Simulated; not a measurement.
# Pb2I2F2, LDA: a self-consistent calculation at fixed positions

Program: an electronic-structure code (development build), plane waves with its own PAW datasets. The cell matches entry 2200401 of the Crystallography Open Database, at 0.993 times its volume per atom.

## Input

Lengths are in Å, energies in eV and positions fractional. Keys for the starting density, mixing and convergence are left out.

```yaml
crystal:
  lattice:
    - [4.228033, 0.0, 0.0]
    - [0.0, 4.228033, 0.0]
    - [0.0, 0.0, 8.780548]
  atoms:
    - { symbol: Pb, position: [0.25, 0.25, 0.16392] }
    - { symbol: Pb, position: [0.75, 0.75, 0.83608] }
    - { symbol: I, position: [0.25, 0.25, 0.66297] }
    - { symbol: I, position: [0.75, 0.75, 0.33703] }
    - { symbol: F, position: [0.75, 0.25, 0.0] }
    - { symbol: F, position: [0.25, 0.75, 0.0] }
kpoints:
  mp_grid: { grid: [4, 4, 2], shift: [0.5, 0.5, 0.5] }
magnetization:
  spin_polarized: false
scf:
  occupations: { method: fermi_dirac, width: 0.0236 }
  lower_state_search: "off"
hamiltonian:
  pseudopotentials: { kind: paw }
  xc: lda
basis:
  ecutwfc: 420
```

## Result

- Free energy: -39507.1544 eV per cell, -6584.5257 eV per atom (its zero depends on the PAW datasets)
- Energy extrapolated to zero smearing: -39507.1544 eV per cell
- Valence electrons: 76
- k-points at the start of the run: 3
- Spin: not polarised

Electrons near each atom are the smooth valence density's integral over a sphere (radii in Å: Pb 1.40, I 1.40, F 0.96). The spheres may overlap, only waves up to 11 Å⁻¹ are summed, and the values aren't ionic charges.

| Atom | Electrons |
|---|---|
| Pb 1 | 11.77 |
| Pb 2 | 11.77 |
| I 3 | 15.07 |
| I 4 | 15.07 |
| F 5 | 6.64 |
| F 6 | 6.64 |

Long-wave Fourier components of the smooth valence density, as its integral over the cell times exp(-iG·r), in electrons:

| h k l | d, Å | Re | Im |
|---|---|---|---|
| 0 0 1 | 8.780 | 10.2 | 0.00 |
| 0 0 2 | 4.390 | -8.84 | 0.00 |
| 0 1 1 | 3.809 | 5.09 | 0.00 |
| 0 1 -1 | 3.809 | -5.09 | 0.00 |
| 1 0 1 | 3.809 | 5.09 | 0.00 |
| 1 0 -1 | 3.809 | -5.09 | 0.00 |
| 0 1 2 | 3.045 | -31.5 | 0.00 |
| 0 1 -2 | 3.045 | 31.5 | 0.00 |
| 1 0 2 | 3.045 | -31.5 | 0.00 |
| 1 0 -2 | 3.045 | 31.5 | 0.00 |
| 1 1 0 | 2.990 | -24.0 | 0.00 |
| 1 -1 0 | 2.990 | 24.0 | 0.00 |
| 0 0 3 | 2.927 | 15.9 | 0.00 |
| 1 1 1 | 2.830 | 13.4 | 0.00 |

This state isn't known to be the ground state.
